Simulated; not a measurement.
# Ba2CuBrO2, HSE06: a self-consistent calculation at fixed positions

Program: an electronic-structure code (development build), plane waves with its own PAW datasets. The cell is strained, with displaced atoms. It was generated, and needn't be a real material.

## Input

Lengths are in Å, energies in eV and positions fractional. Keys for the starting density, mixing and convergence are left out.

```yaml
crystal:
  lattice:
    - [4.308107, -0.014624, -0.095755]
    - [-2.166718, 3.679547, 0.038401]
    - [-2.377603, 1.206327, 9.681976]
  atoms:
    - { symbol: Ba, position: [0.75079, 0.282966, 0.246902] }
    - { symbol: Ba, position: [0.254018, 0.725745, 0.757385] }
    - { symbol: Cu, position: [0.506806, 0.510086, 0.501761] }
    - { symbol: Br, position: [0.022691, 0.040509, 0.990622] }
    - { symbol: O, position: [0.400122, 0.530854, 0.315153] }
    - { symbol: O, position: [0.578834, 0.456428, 0.680232] }
kpoints:
  mp_grid: { grid: [3, 3, 1], shift: [0, 0, 0] }
magnetization:
  spin_polarized: false
scf:
  occupations: { method: fermi_dirac, width: 0.1234 }
hamiltonian:
  pseudopotentials: { kind: paw }
  xc: hse06
basis:
  ecutwfc: 420
```

## Result

The hybrid ran on the mesh above. Its free energy and density were then corrected to a 5×5×2 mesh, by adding the change that a PBE run showed between the two meshes.

- Free energy: -22459.8894 eV per cell, -3743.3149 eV per atom (its zero depends on the PAW datasets)
- Valence electrons: 58
- k-points at the start of the run: 5
- Spin: not polarised

Electrons near each atom are the smooth valence density's integral over a sphere (radii in Å: Ba 1.40, Cu 1.40, Br 1.40, O 0.95). The spheres may overlap, only waves up to 11 Å⁻¹ are summed, and the values aren't ionic charges.

| Atom | Electrons |
|---|---|
| Ba 1 | 7.42 |
| Ba 2 | 7.40 |
| Cu 3 | 19.48 |
| Br 4 | 6.16 |
| O 5 | 5.72 |
| O 6 | 5.75 |

Long-wave Fourier components of the smooth valence density, as its integral over the cell times exp(-iG·r), in electrons:

| h k l | d, Å | Re | Im |
|---|---|---|---|
| 0 0 1 | 9.630 | -16.3 | 0.51 |
| 0 0 2 | 4.815 | 2.03 | 0.35 |
| 1 -1 -1 | 3.712 | -20.0 | -0.36 |
| 1 0 0 | 3.653 | -20.6 | -0.47 |
| 0 1 0 | 3.645 | -23.5 | -0.36 |
| 1 0 -1 | 3.623 | 18.7 | -0.85 |
| 1 -1 0 | 3.576 | 17.5 | 0.83 |
| 0 1 1 | 3.554 | 16.5 | -1.20 |
| 1 -1 -2 | 3.361 | 27.8 | 0.95 |
| 0 1 -1 | 3.280 | 28.0 | -1.91 |
| 1 0 1 | 3.241 | 24.9 | -1.41 |
| 0 0 3 | 3.210 | -3.40 | 1.52 |
| 1 0 -2 | 3.178 | -10.6 | -0.47 |
| 0 1 2 | 3.092 | -6.40 | 1.11 |

This state isn't known to be the ground state.
